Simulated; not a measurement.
# Ge2Be2Y2, PBE: a self-consistent calculation at fixed positions

Program: an electronic-structure code (development build), plane waves with its own PAW datasets. The cell is a known structure type with other elements put in, then strained and with its atoms displaced. It was generated, and needn't be a real material.

## Input

Lengths are in Å, energies in eV and positions fractional. Keys for the starting density, mixing and convergence are left out.

```yaml
crystal:
  lattice:
    - [2.092851, 3.616056, -0.047234]
    - [-2.003579, 3.564514, -0.077464]
    - [0.0501, -0.119314, 6.940294]
  atoms:
    - { symbol: Ge, position: [0.308252, 0.339888, 0.812101] }
    - { symbol: Ge, position: [0.650788, 0.688303, 0.325029] }
    - { symbol: Be, position: [0.321079, 0.364352, 0.271941] }
    - { symbol: Be, position: [0.623382, 0.678999, 0.76407] }
    - { symbol: "Y", position: [0.01669, 0.982459, 0.042093] }
    - { symbol: "Y", position: [0.00707, 0.005338, 0.53285] }
kpoints:
  mp_grid: { grid: [5, 5, 3], shift: [0.0, 0.0, 0.5] }
magnetization:
  spin_polarized: false
scf:
  occupations: { method: fermi_dirac }
  lower_state_search: "off"
hamiltonian:
  pseudopotentials: { kind: paw }
  xc: pbe
basis:
  ecutwfc: 420
```

## Result

- Free energy: -16475.5646 eV per cell, -2745.9274 eV per atom (its zero depends on the PAW datasets)
- Energy extrapolated to zero smearing: -16475.5089 eV per cell
- Valence electrons: 54
- k-points at the start of the run: 38
- Spin: not polarised

Electrons near each atom are the smooth valence density's integral over a sphere (radii in Å: Ge 1.40, Be 1.31, Y 1.40). The spheres may overlap, only waves up to 11 Å⁻¹ are summed, and the values aren't ionic charges.

| Atom | Electrons |
|---|---|
| Ge 1 | 13.20 |
| Ge 2 | 13.23 |
| Be 3 | 1.93 |
| Be 4 | 1.92 |
| Y 5 | 9.04 |
| Y 6 | 9.10 |

Long-wave Fourier components of the smooth valence density, as its integral over the cell times exp(-iG·r), in electrons:

| h k l | d, Å | Re | Im |
|---|---|---|---|
| 0 0 1 | 6.937 | -1.16 | -0.08 |
| 1 0 0 | 3.596 | 1.64 | -2.48 |
| 1 1 0 | 3.588 | 0.04 | -0.97 |
| 0 1 0 | 3.518 | 1.86 | 1.48 |
| 0 0 2 | 3.468 | -4.17 | 10.6 |
| 1 1 -1 | 3.233 | 13.8 | 8.38 |
| 1 0 -1 | 3.198 | -13.6 | -8.87 |
| 1 0 1 | 3.187 | 16.0 | -6.09 |
| 0 1 -1 | 3.177 | -15.6 | -4.79 |
| 1 1 1 | 3.142 | -13.5 | 6.13 |
| 0 1 1 | 3.100 | 14.6 | -8.16 |
| 1 1 -2 | 2.538 | 13.2 | 10.4 |
| 0 1 -2 | 2.508 | 14.0 | 10.4 |
| 1 0 -2 | 2.502 | 13.0 | 11.2 |

This state isn't known to be the ground state.
